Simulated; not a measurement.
# Si4Ce2Mn2, PBE: a self-consistent calculation at fixed positions

Program: an electronic-structure code (development build), plane waves with its own PAW datasets. The cell is strained, with displaced atoms. It was generated, and needn't be a real material.

## Input

Lengths are in Å, energies in eV and positions fractional. Keys for the starting density, mixing and convergence are left out.

```yaml
crystal:
  lattice:
    - [4.029435, -0.002324, -0.011399]
    - [2.01967, -8.576465, 0.002005]
    - [0.011186, 0.003548, -3.944341]
  atoms:
    - { symbol: Si, position: [0.437983, 0.087214, 0.766155], spin: 0.0 }
    - { symbol: Si, position: [0.528708, 0.934139, 0.285164], spin: 0.0 }
    - { symbol: Ce, position: [0.108101, 0.802336, 0.72004], spin: 1.0 }
    - { symbol: Ce, position: [0.904744, 0.200956, 0.271071], spin: -1.0 }
    - { symbol: Si, position: [0.336364, 0.355185, 0.765642], spin: 0.0 }
    - { symbol: Si, position: [0.639502, 0.647958, 0.259021], spin: 0.0 }
    - { symbol: Mn, position: [0.743029, 0.4912, 0.754904], spin: 4.5 }
    - { symbol: Mn, position: [0.234852, 0.510414, 0.232946], spin: -4.5 }
kpoints:
  mp_grid: { grid: [5, 2, 5], shift: [0.5, 0.0, 0.0] }
magnetization:
  spin_polarized: true
scf:
  occupations: { method: fermi_dirac }
hamiltonian:
  pseudopotentials: { kind: paw }
  xc: pbe
basis:
  ecutwfc: 420
```

## Result

- Free energy: -23496.6266 eV per cell, -2937.0783 eV per atom (its zero depends on the PAW datasets)
- Energy extrapolated to zero smearing: -23496.4545 eV per cell
- Valence electrons: 70
- k-points at the start of the run: 26
- Spin: collinear
- Total spin moment of the cell: about -3.2 μB

Electrons near each atom are the smooth valence density's integral over a sphere (radii in Å: Si 1.40, Ce 1.40, Mn 1.40). The spheres may overlap, only waves up to 11 Å⁻¹ are summed, and the values aren't ionic charges. The spin moments are the program's own, from other spheres that don't overlap.

| Atom | Electrons | Spin moment, μB |
|---|---|---|
| Si 1 | 3.74 | 0.00 |
| Si 2 | 3.68 | 0.00 |
| Ce 3 | 9.42 | 0.22 |
| Ce 4 | 9.44 | 0.14 |
| Si 5 | 3.95 | 0.04 |
| Si 6 | 3.84 | 0.05 |
| Mn 7 | 14.84 | -1.70 |
| Mn 8 | 14.86 | -1.71 |

Long-wave Fourier components of the smooth valence density, as its integral over the cell times exp(-iG·r), in electrons:

| h k l | d, Å | Re | Im |
|---|---|---|---|
| 0 1 0 | 8.575 | -20.0 | -0.30 |
| 0 2 0 | 4.288 | 14.3 | -0.33 |
| 0 0 1 | 3.944 | -0.67 | 0.03 |
| 1 1 0 | 3.924 | 6.83 | -0.73 |
| 1 0 0 | 3.922 | 5.38 | -0.97 |
| 0 1 -1 | 3.586 | 3.12 | -0.65 |
| 0 1 1 | 3.581 | -8.05 | -0.80 |
| 1 2 0 | 3.295 | -4.69 | 0.28 |
| 1 -1 0 | 3.292 | -4.35 | -0.15 |
| 0 2 -1 | 2.905 | 10.2 | -0.41 |
| 0 2 1 | 2.900 | -5.37 | -0.36 |
| 0 3 0 | 2.858 | -24.6 | 0.42 |
| 1 0 1 | 2.789 | -14.1 | -2.24 |
| 1 1 1 | 2.789 | 12.4 | 2.22 |

This state isn't known to be the ground state. An open f shell has many self-consistent states, and a run often ends in a higher one.
